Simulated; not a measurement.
# Ag2Y2, r2SCAN: a self-consistent calculation at fixed positions

Program: an electronic-structure code (development build), plane waves with its own PAW datasets. The cell is a known structure type with other elements put in, at an estimated volume, with no exact symmetry. It was generated, and needn't be a real material.

## Input

Lengths are in Å, energies in eV and positions fractional. Keys for the starting density, mixing and convergence are left out.

```yaml
crystal:
  lattice:
    - [3.48993484, -0.0050847, -3.70802051]
    - [0.03353702, 3.59269381, 0.03862271]
    - [3.43061701, 0.07215973, 3.64870268]
  atoms:
    - { symbol: Ag, position: [0.948591, 0.954035, 0.002367] }
    - { symbol: Ag, position: [0.489317, 0.032696, 0.542385] }
    - { symbol: "Y", position: [0.032116, 0.561135, 0.490319] }
    - { symbol: "Y", position: [0.490932, 0.534259, 0.065776] }
kpoints:
  mp_grid: { grid: [4, 5, 4], shift: [0.0, 0.5, 0.5] }
magnetization:
  spin_polarized: false
scf:
  occupations: { method: fermi_dirac }
  lower_state_search: "off"
hamiltonian:
  pseudopotentials: { kind: paw }
  xc: r2scan
basis:
  ecutwfc: 500
```

## Result

- Free energy: -22928.0981 eV per cell, -5732.0245 eV per atom (its zero depends on the PAW datasets)
- Energy extrapolated to zero smearing: -22928.0512 eV per cell
- Valence electrons: 60
- k-points at the start of the run: 40
- Spin: not polarised

Electrons near each atom are the smooth valence density's integral over a sphere (radii in Å: Ag 1.40, Y 1.40). The spheres may overlap, only waves up to 11 Å⁻¹ are summed, and the values aren't ionic charges.

| Atom | Electrons |
|---|---|
| Ag 1 | 18.22 |
| Ag 2 | 18.22 |
| Y 3 | 8.88 |
| Y 4 | 8.88 |

Long-wave Fourier components of the smooth valence density, as the integral over the cell of the density times exp(-iG·r), in electrons:

| h k l | d, Å | Re | Im |
|---|---|---|---|
| 1 0 0 | 5.083 | -0.97 | 2.00 |
| 0 0 1 | 4.997 | -0.09 | 0.31 |
| 1 0 -1 | 3.677 | 15.3 | 8.26 |
| 0 1 0 | 3.592 | 15.6 | 4.87 |
| 1 0 1 | 3.459 | 15.3 | 4.45 |
| 0 1 1 | 2.957 | 1.58 | 10.4 |
| 1 -1 0 | 2.934 | 0.36 | -2.56 |
| 1 1 0 | 2.932 | -1.39 | 10.8 |
| 0 1 -1 | 2.878 | -0.93 | -0.08 |
| 1 -1 -1 | 2.598 | 28.4 | 9.55 |
| 1 1 -1 | 2.542 | 27.1 | 6.36 |
| 2 0 0 | 2.541 | 27.6 | 6.90 |
| 1 1 1 | 2.516 | 26.1 | -2.49 |
| 0 0 2 | 2.499 | 26.9 | -8.32 |

This state isn't known to be the ground state.
